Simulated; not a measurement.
# O4Zr2, r2SCAN: a self-consistent calculation at fixed positions

Program: an electronic-structure code (development build), plane waves with its own PAW datasets. The cell is strained, with displaced atoms. It was generated, and needn't be a real material.

## Input

Lengths are in Å, energies in eV and positions fractional. Keys for the starting density, mixing and convergence are left out.

```yaml
crystal:
  lattice:
    - [3.58976562, 0.01313933, -0.02688467]
    - [0.01313933, 3.54178371, 0.00119407]
    - [-0.03878783, 0.00172274, 5.11428554]
  atoms:
    - { symbol: O, position: [0.00345483, 0.51100582, 0.04816318] }
    - { symbol: O, position: [0.99912955, 0.49875968, 0.55639438] }
    - { symbol: O, position: [0.50669963, 0.99159452, 0.44406603] }
    - { symbol: O, position: [0.49758915, 0.00918206, 0.95041061] }
    - { symbol: Zr, position: [0.99946923, 0.99982293, 0.999773] }
    - { symbol: Zr, position: [0.49775091, 0.50325414, 0.50518973] }
kpoints:
  mp_grid: { grid: [5, 5, 4], shift: [0.0, 0.0, 0.0] }
magnetization:
  spin_polarized: false
scf:
  occupations: { method: methfessel_paxton, width: 0.0142 }
  lower_state_search: "off"
hamiltonian:
  pseudopotentials: { kind: paw }
  xc: r2scan
basis:
  ecutwfc: 500
```

## Result

- Free energy: -10665.9657 eV per cell, -1777.6610 eV per atom (its zero depends on the PAW datasets)
- Energy extrapolated to zero smearing: -10665.9657 eV per cell
- Valence electrons: 48
- k-points at the start of the run: 51
- Spin: not polarised

Electrons near each atom are the smooth valence density's integral over a sphere (radii in Å: O 0.95, Zr 1.40). The spheres may overlap, only waves up to 11 Å⁻¹ are summed, and the values aren't ionic charges.

| Atom | Electrons |
|---|---|
| O 1 | 6.10 |
| O 2 | 6.05 |
| O 3 | 6.08 |
| O 4 | 6.06 |
| Zr 5 | 12.09 |
| Zr 6 | 12.01 |

Long-wave Fourier components of the smooth valence density, as its integral over the cell times exp(-iG·r), in electrons:

| h k l | d, Å | Re | Im |
|---|---|---|---|
| 0 0 1 | 5.114 | 0.18 | 0.38 |
| 1 0 0 | 3.589 | 0.01 | -0.03 |
| 0 1 0 | 3.542 | 0.00 | 0.44 |
| 1 0 -1 | 2.959 | 11.6 | -0.46 |
| 1 0 1 | 2.917 | 11.6 | -0.05 |
| 0 1 1 | 2.913 | 11.7 | -0.82 |
| 0 1 -1 | 2.911 | 11.2 | 0.32 |
| 0 0 2 | 2.557 | 23.1 | -0.28 |
| 1 1 0 | 2.530 | -6.74 | 0.44 |
| 1 -1 0 | 2.512 | -6.72 | 0.08 |
| 1 1 -1 | 2.277 | -0.14 | 0.49 |
| 1 -1 -1 | 2.264 | -0.25 | -0.98 |
| 1 1 1 | 2.259 | -0.03 | 0.69 |
| 1 -1 1 | 2.245 | 0.03 | -0.77 |

This state isn't known to be the ground state.
